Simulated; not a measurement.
# Se2CrAg, PBE: a self-consistent calculation at fixed positions

Program: an electronic-structure code (development build), plane waves with its own PAW datasets. The cell matches entry 1509271 of the Crystallography Open Database, at 1.002 times its volume per atom.

## Input

Lengths are in Å, energies in eV and positions fractional. Keys for the starting density, mixing and convergence are left out.

```yaml
crystal:
  lattice:
    - [3.693119, 0.0, 0.0]
    - [-1.84656, 3.198335, 0.0]
    - [-1.84656, 1.066112, 7.077391]
  atoms:
    - { symbol: Se, position: [0.14, 0.86, 0.42] }
    - { symbol: Cr, position: [0.73, 0.27, 0.19] }
    - { symbol: Ag, position: [0.27, 0.73, 0.81] }
    - { symbol: Se, position: [0.0, 0.0, 0.0] }
kpoints:
  mp_grid: { grid: [6, 6, 3], shift: [0.5, 0.5, 0.5] }
magnetization:
  spin_polarized: false
scf:
  occupations: { method: fermi_dirac }
  lower_state_search: "off"
hamiltonian:
  pseudopotentials: { kind: paw }
  xc: pbe
basis:
  ecutwfc: 420
```

## Result

- Free energy: -21905.7391 eV per cell, -5476.4348 eV per atom (its zero depends on the PAW datasets)
- Energy extrapolated to zero smearing: -21905.6590 eV per cell
- Valence electrons: 65
- k-points at the start of the run: 33
- Spin: not polarised

Electrons near each atom are the smooth valence density's integral over a sphere (radii in Å: Se 1.40, Cr 1.40, Ag 1.40). The spheres may overlap, only waves up to 11 Å⁻¹ are summed, and the values aren't ionic charges.

| Atom | Electrons |
|---|---|
| Se 1 | 14.91 |
| Cr 2 | 13.19 |
| Ag 3 | 18.12 |
| Se 4 | 15.35 |

Long-wave Fourier components of the smooth valence density, as its integral over the cell times exp(-iG·r), in electrons:

| h k l | d, Å | Re | Im |
|---|---|---|---|
| 0 0 1 | 7.077 | 12.9 | -2.81 |
| 0 0 2 | 3.539 | 0.65 | 12.7 |
| 1 -1 -1 | 3.163 | 15.5 | 12.0 |
| 0 1 0 | 3.163 | 15.5 | 12.0 |
| 1 0 0 | 3.163 | 15.5 | -12.0 |
| 0 1 1 | 3.062 | -12.6 | -9.95 |
| 1 0 -1 | 3.062 | -12.6 | 9.95 |
| 1 -1 0 | 3.062 | -12.6 | -9.95 |
| 1 -1 -2 | 2.740 | 18.7 | -2.30 |
| 0 1 -1 | 2.740 | 18.7 | -2.30 |
| 1 0 1 | 2.740 | 18.7 | 2.30 |
| 0 1 2 | 2.555 | -4.72 | 6.91 |
| 1 -1 1 | 2.555 | -4.72 | 6.91 |
| 1 0 -2 | 2.555 | -4.72 | -6.91 |

This state isn't known to be the ground state.
